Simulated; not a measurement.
# Re4Mg4B4, LDA: a self-consistent calculation at fixed positions

Program: an electronic-structure code (development build), plane waves with its own PAW datasets. The cell is a known structure type with other elements put in, then strained and with its atoms displaced. It was generated, and needn't be a real material.

## Input

Lengths are in Å, energies in eV and positions fractional. Keys for the starting density, mixing and convergence are left out.

```yaml
crystal:
  lattice:
    - [6.048803, 0.021119, -0.056402]
    - [0.012044, 3.503173, 0.063824]
    - [-0.065449, 0.129867, 7.122959]
  atoms:
    - { symbol: Re, position: [0.015884, 0.254339, 0.161574] }
    - { symbol: Re, position: [0.472585, 0.76646, 0.700706] }
    - { symbol: Re, position: [0.512052, 0.28988, 0.307544] }
    - { symbol: Re, position: [0.975013, 0.77035, 0.82358] }
    - { symbol: Mg, position: [0.16143, 0.2483, 0.552014] }
    - { symbol: Mg, position: [0.377161, 0.723128, 0.085183] }
    - { symbol: Mg, position: [0.674775, 0.207012, 0.911466] }
    - { symbol: Mg, position: [0.851264, 0.766354, 0.471048] }
    - { symbol: B, position: [0.755897, 0.275806, 0.609391] }
    - { symbol: B, position: [0.74085, 0.743178, 0.132224] }
    - { symbol: B, position: [0.265612, 0.238719, 0.877752] }
    - { symbol: B, position: [0.251733, 0.76838, 0.377706] }
kpoints:
  mp_grid: { grid: [3, 5, 3], shift: [0.0, 0.5, 0.5] }
magnetization:
  spin_polarized: false
scf:
  occupations: { method: fermi_dirac }
  lower_state_search: "off"
hamiltonian:
  pseudopotentials: { kind: paw }
  xc: lda
basis:
  ecutwfc: 420
```

## Result

- Free energy: -50627.9815 eV per cell, -4218.9985 eV per atom (its zero depends on the PAW datasets)
- Energy extrapolated to zero smearing: -50627.8662 eV per cell
- Valence electrons: 112
- k-points at the start of the run: 23
- Spin: not polarised

Electrons near each atom are the smooth valence density's integral over a sphere (radii in Å: Re 1.40, Mg 1.40, B 1.15). The spheres may overlap, only waves up to 11 Å⁻¹ are summed, and the values aren't ionic charges.

| Atom | Electrons |
|---|---|
| Re 1 | 13.47 |
| Re 2 | 13.57 |
| Re 3 | 13.62 |
| Re 4 | 13.56 |
| Mg 5 | 9.72 |
| Mg 6 | 9.99 |
| Mg 7 | 9.94 |
| Mg 8 | 9.78 |
| B 9 | 2.76 |
| B 10 | 2.72 |
| B 11 | 2.66 |
| B 12 | 2.73 |

Long-wave Fourier components of the smooth valence density, as its integral over the cell times exp(-iG·r), in electrons:

| h k l | d, Å | Re | Im |
|---|---|---|---|
| 0 0 1 | 7.119 | 1.91 | 2.04 |
| 1 0 0 | 6.048 | -0.81 | 0.84 |
| 1 0 -1 | 4.652 | 3.82 | -0.28 |
| 1 0 1 | 4.567 | -2.56 | 3.70 |
| 0 0 2 | 3.559 | -4.45 | -1.94 |
| 0 1 0 | 3.501 | 1.16 | 0.34 |
| 0 1 1 | 3.188 | -15.5 | 5.21 |
| 0 1 -1 | 3.097 | 16.4 | -5.83 |
| 1 0 -2 | 3.093 | 21.0 | 2.32 |
| 1 0 2 | 3.043 | -6.00 | 0.38 |
| 1 1 0 | 3.040 | 1.77 | 0.69 |
| 2 0 0 | 3.024 | 17.2 | 4.58 |
| 1 -1 0 | 3.021 | 3.34 | 4.15 |
| 1 -1 -1 | 2.822 | -16.7 | 7.70 |

This state isn't known to be the ground state.
